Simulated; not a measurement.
# CdMg, a composed functional: a self-consistent calculation at fixed positions

Program: an electronic-structure code (development build), plane waves with its own PAW datasets. The cell is a known structure type with other elements put in, at an estimated volume. It was generated, and needn't be a real material.

## Input

Lengths are in Å, energies in eV and positions fractional. Keys for the starting density, mixing and convergence are left out.

```yaml
crystal:
  lattice:
    - [3.672744, 0.0, 0.0]
    - [0.0, 3.672744, 0.0]
    - [0.0, 0.0, 3.672744]
  atoms:
    - { symbol: Cd, position: [0.5, 0.5, 0.5] }
    - { symbol: Mg, position: [0.0, 0.0, 0.0] }
kpoints:
  mp_grid: { grid: [3, 3, 3], shift: [0, 0, 0] }
magnetization:
  spin_polarized: false
scf:
  occupations: { method: cold, width: 0.0392 }
hamiltonian:
  pseudopotentials: { kind: paw }
  xc:
    exchange: pbe
    correlation: pbe
    exx: { coeff: 0.138, omega: 0.246 }
basis:
  ecutwfc: 420
```

## Result

The hybrid ran on the mesh above. Its free energy and density were then corrected to a 5×5×5 mesh, by adding the change that a PBE run showed between the two meshes.

- Free energy: -10180.5418 eV per cell, -5090.2709 eV per atom (its zero depends on the PAW datasets)
- Valence electrons: 30
- k-points at the start of the run: 4
- Spin: not polarised

Electrons near each atom are the smooth valence density's integral over a sphere (radii in Å: Cd 1.40, Mg 1.40). The spheres may overlap, only waves up to 11 Å⁻¹ are summed, and the values aren't ionic charges.

| Atom | Electrons |
|---|---|
| Cd 1 | 18.68 |
| Mg 2 | 8.75 |

Long-wave Fourier components of the smooth valence density, as its integral over the cell times exp(-iG·r), in electrons:

| h k l | d, Å | Re | Im |
|---|---|---|---|
| 0 0 1 | 3.673 | -7.50 | 0.00 |
| 0 1 0 | 3.673 | -7.50 | 0.00 |
| 1 0 0 | 3.673 | -7.50 | 0.00 |
| 0 1 1 | 2.597 | 18.6 | 0.00 |
| 0 1 -1 | 2.597 | 18.6 | 0.00 |
| 1 0 1 | 2.597 | 18.6 | 0.00 |
| 1 0 -1 | 2.597 | 18.6 | 0.00 |
| 1 1 0 | 2.597 | 18.6 | 0.00 |
| 1 -1 0 | 2.597 | 18.6 | 0.00 |
| 1 1 1 | 2.120 | -3.92 | 0.00 |
| 1 1 -1 | 2.120 | -3.92 | 0.00 |
| 1 -1 1 | 2.120 | -3.92 | 0.00 |
| 1 -1 -1 | 2.120 | -3.92 | 0.00 |
| 0 0 2 | 1.836 | 13.7 | 0.00 |

This state isn't known to be the ground state.
